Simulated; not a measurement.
# O8Ba2YCu4, PBE: a self-consistent calculation at fixed positions

Program: an electronic-structure code (development build), plane waves with its own PAW datasets. The cell is disordered. It was generated, and needn't be a real material.

## Input

Lengths are in Å, energies in eV and positions fractional. Keys for the starting density, mixing and convergence are left out.

```yaml
crystal:
  lattice:
    - [6.178205, 0.083059, -1.20401]
    - [0.544619, 4.818419, 1.195998]
    - [0.473009, 0.642233, 7.128985]
  atoms:
    - { symbol: O, position: [0.046463, 0.93622, 0.204564] }
    - { symbol: O, position: [0.600685, 0.523469, 0.210221] }
    - { symbol: Ba, position: [0.219792, 0.254547, 0.546179] }
    - { symbol: Ba, position: [0.693068, 0.353917, 0.81442] }
    - { symbol: O, position: [0.484274, 0.62084, 0.429322] }
    - { symbol: O, position: [0.973962, 0.931851, 0.838568] }
    - { symbol: O, position: [0.630269, 0.906233, 0.530183] }
    - { symbol: O, position: [0.253428, 0.873883, 0.897742] }
    - { symbol: "Y", position: [0.400045, 0.089759, 0.174028] }
    - { symbol: O, position: [0.609298, 0.282209, 0.466452] }
    - { symbol: O, position: [0.117629, 0.764106, 0.549165] }
    - { symbol: Cu, position: [0.827797, 0.16301, 0.306331] }
    - { symbol: Cu, position: [0.941121, 0.618353, 0.104621] }
    - { symbol: Cu, position: [0.806506, 0.645014, 0.409576] }
    - { symbol: Cu, position: [0.136516, 0.52284, 0.849516] }
kpoints:
  mp_grid: { grid: [3, 4, 3], shift: [0.0, 0.5, 0.5] }
magnetization:
  spin_polarized: false
scf:
  occupations: { method: fermi_dirac }
  lower_state_search: "off"
hamiltonian:
  pseudopotentials: { kind: paw }
  xc: pbe
basis:
  ecutwfc: 420
```

## Result

- Free energy: -46772.7604 eV per cell, -3118.1840 eV per atom (its zero depends on the PAW datasets)
- Energy extrapolated to zero smearing: -46772.6273 eV per cell
- Valence electrons: 155
- k-points at the start of the run: 18
- Spin: not polarised

Electrons near each atom are the smooth valence density's integral over a sphere (radii in Å: O 0.95, Ba 1.40, Y 1.40, Cu 1.40). The spheres may overlap, only waves up to 11 Å⁻¹ are summed, and the values aren't ionic charges.

| Atom | Electrons |
|---|---|
| O 1 | 5.51 |
| O 2 | 5.51 |
| Ba 3 | 7.53 |
| Ba 4 | 7.44 |
| O 5 | 5.56 |
| O 6 | 5.48 |
| O 7 | 5.50 |
| O 8 | 5.45 |
| Y 9 | 8.75 |
| O 10 | 5.57 |
| O 11 | 5.50 |
| Cu 12 | 18.78 |
| Cu 13 | 18.61 |
| Cu 14 | 18.79 |
| Cu 15 | 18.63 |

Long-wave Fourier components of the smooth valence density, as its integral over the cell times exp(-iG·r), in electrons:

| h k l | d, Å | Re | Im |
|---|---|---|---|
| 0 0 1 | 6.683 | -8.06 | -25.0 |
| 1 0 0 | 6.199 | 31.0 | 19.7 |
| 1 0 -1 | 4.952 | -15.8 | -21.6 |
| 0 1 0 | 4.676 | -19.8 | 13.5 |
| 0 1 1 | 4.658 | -8.68 | -3.25 |
| 1 0 1 | 4.224 | 51.1 | -21.8 |
| 1 1 0 | 3.975 | -6.75 | 13.4 |
| 1 1 1 | 3.746 | -17.6 | 8.17 |
| 1 -1 -1 | 3.702 | -3.79 | 0.22 |
| 1 -1 0 | 3.530 | -12.2 | -21.4 |
| 0 0 2 | 3.341 | -2.10 | 23.8 |
| 0 1 -1 | 3.330 | -4.18 | 9.63 |
| 0 1 2 | 3.311 | -6.40 | 9.13 |
| 1 1 -1 | 3.161 | 6.92 | 10.5 |

This state isn't known to be the ground state.
